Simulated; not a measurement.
# Se2K3NaO8, revPBE: a self-consistent calculation at fixed positions

Program: an electronic-structure code (development build), plane waves with its own PAW datasets. The cell is a slab in vacuum. It was generated, and needn't be a real material.

## Input

Lengths are in Å, energies in eV and positions fractional. Keys for the starting density, mixing and convergence are left out.

```yaml
crystal:
  lattice:
    - [7.697447, 0.0, 0.0]
    - [-0.202619, 5.969222, 0.0]
    - [0.0, 0.0, 21.2627237]
  atoms:
    - { symbol: Se, position: [0.274973, 0.062068, 0.51749461] }
    - { symbol: Se, position: [0.724476, 0.54924, 0.43527289] }
    - { symbol: K, position: [0.812277, 0.081182, 0.52106947] }
    - { symbol: K, position: [0.180777, 0.543528, 0.44213785] }
    - { symbol: K, position: [0.501664, 0.584563, 0.60023936] }
    - { symbol: Na, position: [0.000295, 0.554294, 0.59567734] }
    - { symbol: O, position: [0.492326, 0.082871, 0.51879991] }
    - { symbol: O, position: [0.515904, 0.5602, 0.44070293] }
    - { symbol: O, position: [0.199573, 0.059041, 0.444846] }
    - { symbol: O, position: [0.191554, 0.275507, 0.55510294] }
    - { symbol: O, position: [0.196551, 0.855172, 0.55724092] }
    - { symbol: O, position: [0.804929, 0.325801, 0.40640826] }
    - { symbol: O, position: [0.802912, 0.563711, 0.50887201] }
    - { symbol: O, position: [0.80196, 0.761038, 0.39976064] }
kpoints:
  mp_grid: { grid: [3, 3, 1], shift: [0.5, 0.0, 0.0] }
magnetization:
  spin_polarized: false
scf:
  occupations: { method: fermi_dirac }
  lower_state_search: "off"
hamiltonian:
  pseudopotentials: { kind: paw }
  xc: revpbe
efield:
  axis: 3
  dipole_correction: true
  amplitude: 0.212
basis:
  ecutwfc: 420
```

## Result

- Free energy: -21603.0652 eV per cell, -1543.0761 eV per atom (its zero depends on the PAW datasets)
- Energy extrapolated to zero smearing: -21603.0148 eV per cell
- Valence electrons: 116
- k-points at the start of the run: 5
- Spin: not polarised

Electrons near each atom are the smooth valence density's integral over a sphere (radii in Å: Se 1.40, K 1.40, Na 1.40, O 0.95). The spheres may overlap, only waves up to 11 Å⁻¹ are summed, and the values aren't ionic charges.

| Atom | Electrons |
|---|---|
| Se 1 | 18.38 |
| Se 2 | 18.81 |
| K 3 | 7.84 |
| K 4 | 7.81 |
| K 5 | 7.78 |
| Na 6 | 8.19 |
| O 7 | 5.73 |
| O 8 | 5.81 |
| O 9 | 5.72 |
| O 10 | 5.80 |
| O 11 | 5.87 |
| O 12 | 5.78 |
| O 13 | 5.79 |
| O 14 | 5.83 |

Long-wave Fourier components of the smooth valence density, as its integral over the cell times exp(-iG·r), in electrons:

| h k l | d, Å | Re | Im |
|---|---|---|---|
| 0 0 1 | 21.263 | -106 | -2.56 |
| 0 0 2 | 10.631 | 79.4 | 4.68 |
| 1 0 0 | 7.693 | 2.09 | 0.54 |
| 1 0 1 | 7.234 | 10.6 | 1.29 |
| 1 0 -1 | 7.234 | -13.5 | 1.10 |
| 0 0 3 | 7.088 | -44.8 | -5.66 |
| 1 0 2 | 6.232 | -20.7 | -6.34 |
| 1 0 -2 | 6.232 | 20.3 | -4.66 |
| 0 1 0 | 5.969 | -14.7 | 2.56 |
| 0 1 1 | 5.747 | 11.4 | 3.76 |
| 0 1 -1 | 5.747 | 9.61 | -5.35 |
| 0 0 4 | 5.316 | 12.2 | 4.88 |
| 1 0 3 | 5.213 | 25.5 | 12.5 |
| 1 0 -3 | 5.213 | -20.6 | 7.79 |

This state isn't known to be the ground state.
